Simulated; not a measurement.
# Te4Cu6O12Br4, a composed functional: a self-consistent calculation at fixed positions

Program: an electronic-structure code (development build), plane waves with its own PAW datasets. The cell is strained, with displaced atoms. It was generated, and needn't be a real material.

## Input

Lengths are in Å, energies in eV and positions fractional. Keys for the starting density, mixing and convergence are left out.

```yaml
crystal:
  lattice:
    - [-8.287651, 0.110177, -0.023425]
    - [-1.268208, -9.706022, 4.523269]
    - [-1.436917, 3.215846, 4.429143]
  atoms:
    - { symbol: Te, position: [0.766759, 0.331795, 0.991567] }
    - { symbol: Te, position: [0.754423, 0.833317, 0.490913] }
    - { symbol: Te, position: [0.237205, 0.166776, 0.5072] }
    - { symbol: Te, position: [0.241521, 0.665379, 0.00399] }
    - { symbol: Cu, position: [0.639843, 0.042225, 0.128085] }
    - { symbol: Cu, position: [0.642482, 0.541539, 0.627812] }
    - { symbol: Cu, position: [0.360658, 0.459637, 0.368432] }
    - { symbol: Cu, position: [0.357321, 0.959921, 0.879263] }
    - { symbol: O, position: [0.633565, 0.193653, 0.967611] }
    - { symbol: O, position: [0.631534, 0.696312, 0.478154] }
    - { symbol: O, position: [0.363799, 0.111129, 0.734594] }
    - { symbol: O, position: [0.369499, 0.612587, 0.221451] }
    - { symbol: O, position: [0.36934, 0.307663, 0.525164] }
    - { symbol: O, position: [0.358571, 0.809006, 0.035011] }
    - { symbol: O, position: [0.628575, 0.388661, 0.778795] }
    - { symbol: O, position: [0.632287, 0.886867, 0.27082] }
    - { symbol: Cu, position: [0.493359, 0.252177, 0.757702] }
    - { symbol: Cu, position: [0.500436, 0.752657, 0.247831] }
    - { symbol: O, position: [0.36456, 0.077067, 0.216546] }
    - { symbol: O, position: [0.36993, 0.577049, 0.717474] }
    - { symbol: O, position: [0.628718, 0.432847, 0.288141] }
    - { symbol: O, position: [0.629932, 0.928101, 0.789386] }
    - { symbol: Br, position: [0.857157, 0.107944, 0.321656] }
    - { symbol: Br, position: [0.862177, 0.608496, 0.819646] }
    - { symbol: Br, position: [0.13136, 0.396393, 0.180436] }
    - { symbol: Br, position: [0.135356, 0.899984, 0.677098] }
kpoints:
  mp_grid: { grid: [3, 2, 4], shift: [0.0, 0.0, 0.0] }
magnetization:
  spin_polarized: false
scf:
  occupations: { method: fermi_dirac }
  lower_state_search: "off"
hamiltonian:
  pseudopotentials: { kind: paw }
  xc: { exchange: slater, correlation: pbe }
basis:
  ecutwfc: 420
```

## Result

- Free energy: -83385.3872 eV per cell, -3207.1303 eV per atom (its zero depends on the PAW datasets)
- Energy extrapolated to zero smearing: -83385.2169 eV per cell
- Valence electrons: 278
- k-points at the start of the run: 14
- Spin: not polarised

Electrons near each atom are the smooth valence density's integral over a sphere (radii in Å: Te 1.40, Cu 1.40, O 0.95, Br 1.40). The spheres may overlap, only waves up to 11 Å⁻¹ are summed, and the values aren't ionic charges.

| Atom | Electrons |
|---|---|
| Te 1 | 14.48 |
| Te 2 | 14.81 |
| Te 3 | 14.69 |
| Te 4 | 14.88 |
| Cu 5 | 18.64 |
| Cu 6 | 18.65 |
| Cu 7 | 18.62 |
| Cu 8 | 18.70 |
| O 9 | 5.60 |
| O 10 | 5.65 |
| O 11 | 5.61 |
| O 12 | 5.64 |
| O 13 | 5.60 |
| O 14 | 5.63 |
| O 15 | 5.60 |
| O 16 | 5.66 |
| Cu 17 | 18.89 |
| Cu 18 | 18.91 |
| O 19 | 5.70 |
| O 20 | 5.72 |
| O 21 | 5.62 |
| O 22 | 5.67 |
| Br 23 | 5.96 |
| Br 24 | 5.96 |
| Br 25 | 5.96 |
| Br 26 | 5.96 |

Long-wave Fourier components of the smooth valence density, as its integral over the cell times exp(-iG·r), in electrons:

| h k l | d, Å | Re | Im |
|---|---|---|---|
| 0 1 0 | 10.533 | 0.21 | -0.08 |
| 1 0 0 | 7.913 | -109 | -0.83 |
| 1 1 0 | 6.843 | -0.86 | -1.60 |
| 1 -1 0 | 5.912 | 0.81 | 0.65 |
| 0 0 1 | 5.368 | 2.39 | -0.63 |
| 0 2 0 | 5.267 | 5.22 | -0.29 |
| 0 1 -1 | 5.194 | 2.80 | -0.22 |
| 1 0 1 | 5.165 | -0.83 | -0.51 |
| 1 -1 1 | 4.796 | -20.1 | 0.56 |
| 1 2 0 | 4.726 | -21.9 | -0.56 |
| 1 1 1 | 4.494 | 27.5 | 1.04 |
| 0 1 1 | 4.456 | 43.6 | -1.51 |
| 0 2 -1 | 4.171 | -1.29 | 0.47 |
| 1 -2 0 | 4.107 | 16.5 | 0.40 |

This state isn't known to be the ground state.
